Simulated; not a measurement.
# Sb2Fe2P4O4, PBE: a self-consistent calculation at fixed positions

Program: an electronic-structure code (development build), plane waves with its own PAW datasets. The cell is a known structure type with other elements put in, at an estimated volume. It was generated, and needn't be a real material.

## Input

Lengths are in Å, energies in eV and positions fractional. Keys for the starting density, mixing and convergence are left out.

```yaml
crystal:
  lattice:
    - [0.0, 5.256189, 0.0]
    - [6.311506, -2.628095, 0.0]
    - [1.399711, 0.0, -5.657262]
  atoms:
    - { symbol: Sb, position: [0.18497, 0.0, 0.75] }
    - { symbol: Sb, position: [0.81503, 0.0, 0.25] }
    - { symbol: Fe, position: [0.5, 0.5, 0.0] }
    - { symbol: Fe, position: [0.0, 0.5, 0.5] }
    - { symbol: P, position: [0.7438, 0.3928, 0.8171] }
    - { symbol: P, position: [0.351, 0.6072, 0.6829] }
    - { symbol: P, position: [0.2562, 0.6072, 0.1829] }
    - { symbol: P, position: [0.649, 0.3928, 0.3171] }
    - { symbol: O, position: [0.1858, 0.1958, 0.0325] }
    - { symbol: O, position: [0.99, 0.8042, 0.4675] }
    - { symbol: O, position: [0.8142, 0.8042, 0.9675] }
    - { symbol: O, position: [0.01, 0.1958, 0.5325] }
kpoints:
  mp_grid: { grid: [4, 3, 3], shift: [0.5, 0.0, 0.5] }
magnetization:
  spin_polarized: false
scf:
  occupations: { method: gaussian, width: 0.0825 }
  lower_state_search: "off"
hamiltonian:
  pseudopotentials: { kind: paw }
  xc: pbe
basis:
  ecutwfc: 420
```

## Result

- Free energy: -27215.8200 eV per cell, -2267.9850 eV per atom (its zero depends on the PAW datasets)
- Energy extrapolated to zero smearing: -27215.8112 eV per cell
- Valence electrons: 106
- k-points at the start of the run: 18
- Spin: not polarised

Electrons near each atom are the smooth valence density's integral over a sphere (radii in Å: Sb 1.40, Fe 1.40, P 1.39, O 0.95). The spheres may overlap, only waves up to 11 Å⁻¹ are summed, and the values aren't ionic charges.

| Atom | Electrons |
|---|---|
| Sb 1 | 12.94 |
| Sb 2 | 12.94 |
| Fe 3 | 16.91 |
| Fe 4 | 16.91 |
| P 5 | 4.66 |
| P 6 | 4.66 |
| P 7 | 4.66 |
| P 8 | 4.66 |
| O 9 | 5.58 |
| O 10 | 5.59 |
| O 11 | 5.58 |
| O 12 | 5.59 |

Long-wave Fourier components of the smooth valence density, as its integral over the cell times exp(-iG·r), in electrons:

| h k l | d, Å | Re | Im |
|---|---|---|---|
| 0 1 0 | 6.127 | -8.25 | 0.00 |
| 1 0 0 | 4.830 | 20.0 | 0.00 |
| 1 -1 0 | 4.830 | 20.0 | 0.00 |
| 1 -1 -1 | 3.858 | 14.3 | 0.00 |
| 1 0 1 | 3.858 | -14.3 | 0.00 |
| 1 0 -1 | 3.513 | -44.9 | 0.00 |
| 1 -1 1 | 3.513 | 44.9 | 0.00 |
| 1 1 0 | 3.225 | 9.41 | 0.00 |
| 1 -2 0 | 3.225 | 9.41 | 0.00 |
| 0 2 0 | 3.063 | 28.6 | 0.00 |
| 1 -2 -1 | 3.063 | -32.3 | 0.00 |
| 1 1 1 | 3.063 | 32.3 | 0.00 |
| 0 1 2 | 2.841 | -34.1 | 0.00 |
| 0 0 2 | 2.829 | 16.9 | 0.00 |

This state isn't known to be the ground state.
